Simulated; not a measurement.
# Pd2Si2Os2, a composed functional +U: a self-consistent calculation at fixed positions

Program: an electronic-structure code (development build), plane waves with its own PAW datasets. The cell is a known structure type with other elements put in, then strained and with its atoms displaced. It was generated, and needn't be a real material.

## Input

Lengths are in Å, energies in eV and positions fractional. Keys for the starting density, mixing and convergence are left out.

```yaml
crystal:
  lattice:
    - [3.72932, 0.019757, 0.003059]
    - [0.019757, 3.706984, 0.027828]
    - [0.005106, 0.046456, 6.360048]
  atoms:
    - { symbol: Pd, position: [0.257478, 0.259506, 0.680747] }
    - { symbol: Pd, position: [0.747704, 0.743053, 0.317548] }
    - { symbol: Si, position: [0.25762, 0.254887, 0.176485] }
    - { symbol: Si, position: [0.756518, 0.744902, 0.82346] }
    - { symbol: Os, position: [0.745921, 0.250545, 0.996754] }
    - { symbol: Os, position: [0.251292, 0.752229, 0.00295] }
kpoints:
  mp_grid: { grid: [5, 5, 3], shift: [0.5, 0.0, 0.5] }
magnetization:
  spin_polarized: false
scf:
  occupations: { method: fermi_dirac }
  lower_state_search: "off"
hamiltonian:
  pseudopotentials: { kind: paw }
  xc:
    exchange: { pbe: { weight: 1.0, kappa: 1.125, mu: 0.2262 } }
    correlation: pbesol
  hubbard:
    projectors: all-electron-ortho-atomic
    sites: [{ species: Os, l: d, u_eff: 1.14 }]
basis:
  ecutwfc: 420
```

## Result

- Free energy: -38092.4180 eV per cell, -6348.7363 eV per atom (its zero depends on the PAW datasets)
- Energy extrapolated to zero smearing: -38092.3402 eV per cell
- Valence electrons: 76
- k-points at the start of the run: 38
- Spin: not polarised

Electrons near each atom are the smooth valence density's integral over a sphere (radii in Å: Pd 1.40, Si 1.40, Os 1.40). The spheres may overlap, only waves up to 11 Å⁻¹ are summed, and the values aren't ionic charges.

| Atom | Electrons |
|---|---|
| Pd 1 | 17.27 |
| Pd 2 | 17.28 |
| Si 3 | 5.17 |
| Si 4 | 5.17 |
| Os 5 | 16.15 |
| Os 6 | 16.14 |

Eigenvalues of the Hubbard occupation matrices (for one spin):

- Os 5 5d: 0.69 0.74 0.76 0.77 0.80
- Os 6 5d: 0.69 0.74 0.76 0.77 0.80

Long-wave Fourier components of the smooth valence density, as its integral over the cell times exp(-iG·r), in electrons:

| h k l | d, Å | Re | Im |
|---|---|---|---|
| 0 0 1 | 6.359 | 17.2 | -0.05 |
| 1 0 0 | 3.729 | -1.22 | 0.01 |
| 0 1 0 | 3.707 | -1.40 | 0.01 |
| 0 1 1 | 3.223 | 21.0 | -0.07 |
| 1 0 1 | 3.219 | 19.6 | -0.14 |
| 1 0 -1 | 3.215 | -19.6 | 0.37 |
| 0 1 -1 | 3.182 | -19.7 | 0.29 |
| 0 0 2 | 3.180 | 2.13 | -0.14 |
| 1 1 0 | 2.643 | -6.22 | 0.58 |
| 1 -1 0 | 2.615 | 6.22 | -0.52 |
| 1 1 1 | 2.451 | 20.3 | -0.08 |
| 0 1 2 | 2.431 | -14.2 | -0.04 |
| 1 1 -1 | 2.431 | 22.9 | -0.26 |
| 1 -1 -1 | 2.427 | -21.2 | -0.17 |

This state isn't known to be the ground state.
